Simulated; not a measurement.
# Mo2Rh6, r2SCAN: a self-consistent calculation at fixed positions

Program: an electronic-structure code (development build), plane waves with its own PAW datasets. The cell is a slab in vacuum. It was generated, and needn't be a real material.

## Input

Lengths are in Å, energies in eV and positions fractional. Keys for the starting density, mixing and convergence are left out.

```yaml
crystal:
  lattice:
    - [5.744433, 0.0, 0.0]
    - [2.692027, -4.62076, 0.0]
    - [0.0, 0.0, 14.195128]
  atoms:
    - { symbol: Mo, position: [0.317472, 0.311165, 0.078513] }
    - { symbol: Mo, position: [0.67499, 0.656896, 0.230652] }
    - { symbol: Rh, position: [0.830006, 0.838373, 0.072192] }
    - { symbol: Rh, position: [0.68957, 0.149261, 0.227949] }
    - { symbol: Rh, position: [0.842007, 0.321469, 0.075789] }
    - { symbol: Rh, position: [0.203815, 0.147942, 0.223285] }
    - { symbol: Rh, position: [0.356531, 0.834982, 0.077678] }
    - { symbol: Rh, position: [0.15792, 0.6954, 0.228994] }
kpoints:
  mp_grid: { grid: [4, 4, 1], shift: [0.0, 0.5, 0.0] }
magnetization:
  spin_polarized: false
scf:
  occupations: { method: methfessel_paxton, width: 0.0185 }
  lower_state_search: "off"
hamiltonian:
  pseudopotentials: { kind: paw }
  xc: r2scan
basis:
  ecutwfc: 500
```

## Result

- Free energy: -48419.3851 eV per cell, -6052.4231 eV per atom (its zero depends on the PAW datasets)
- Energy extrapolated to zero smearing: -48419.3850 eV per cell
- Valence electrons: 130
- k-points at the start of the run: 8
- Spin: not polarised

Electrons near each atom are the smooth valence density's integral over a sphere (radii in Å: Mo 1.40, Rh 1.40). The spheres may overlap, only waves up to 11 Å⁻¹ are summed, and the values aren't ionic charges.

| Atom | Electrons |
|---|---|
| Mo 1 | 12.56 |
| Mo 2 | 12.43 |
| Rh 3 | 16.22 |
| Rh 4 | 16.26 |
| Rh 5 | 16.24 |
| Rh 6 | 16.39 |
| Rh 7 | 16.35 |
| Rh 8 | 16.23 |

Long-wave Fourier components of the smooth valence density, as the integral over the cell of the density times exp(-iG·r), in electrons:

| h k l | d, Å | Re | Im |
|---|---|---|---|
| 0 0 1 | 14.195 | 65.2 | -91.8 |
| 0 0 2 | 7.098 | -22.5 | -64.5 |
| 1 0 0 | 4.963 | 2.87 | 0.67 |
| 1 1 0 | 4.793 | 0.17 | -2.63 |
| 0 0 3 | 4.732 | -14.6 | -4.21 |
| 1 0 1 | 4.685 | 0.11 | 0.57 |
| 1 0 -1 | 4.685 | 3.22 | 4.21 |
| 0 1 0 | 4.621 | 10.3 | 0.98 |
| 1 1 1 | 4.541 | -1.73 | -5.75 |
| 1 1 -1 | 4.541 | -1.70 | -2.97 |
| 0 1 1 | 4.394 | 5.02 | -6.70 |
| 0 1 -1 | 4.394 | 5.07 | 8.47 |
| 1 0 2 | 4.068 | 0.34 | 3.64 |
| 1 0 -2 | 4.068 | -0.62 | 6.34 |

This state isn't known to be the ground state.
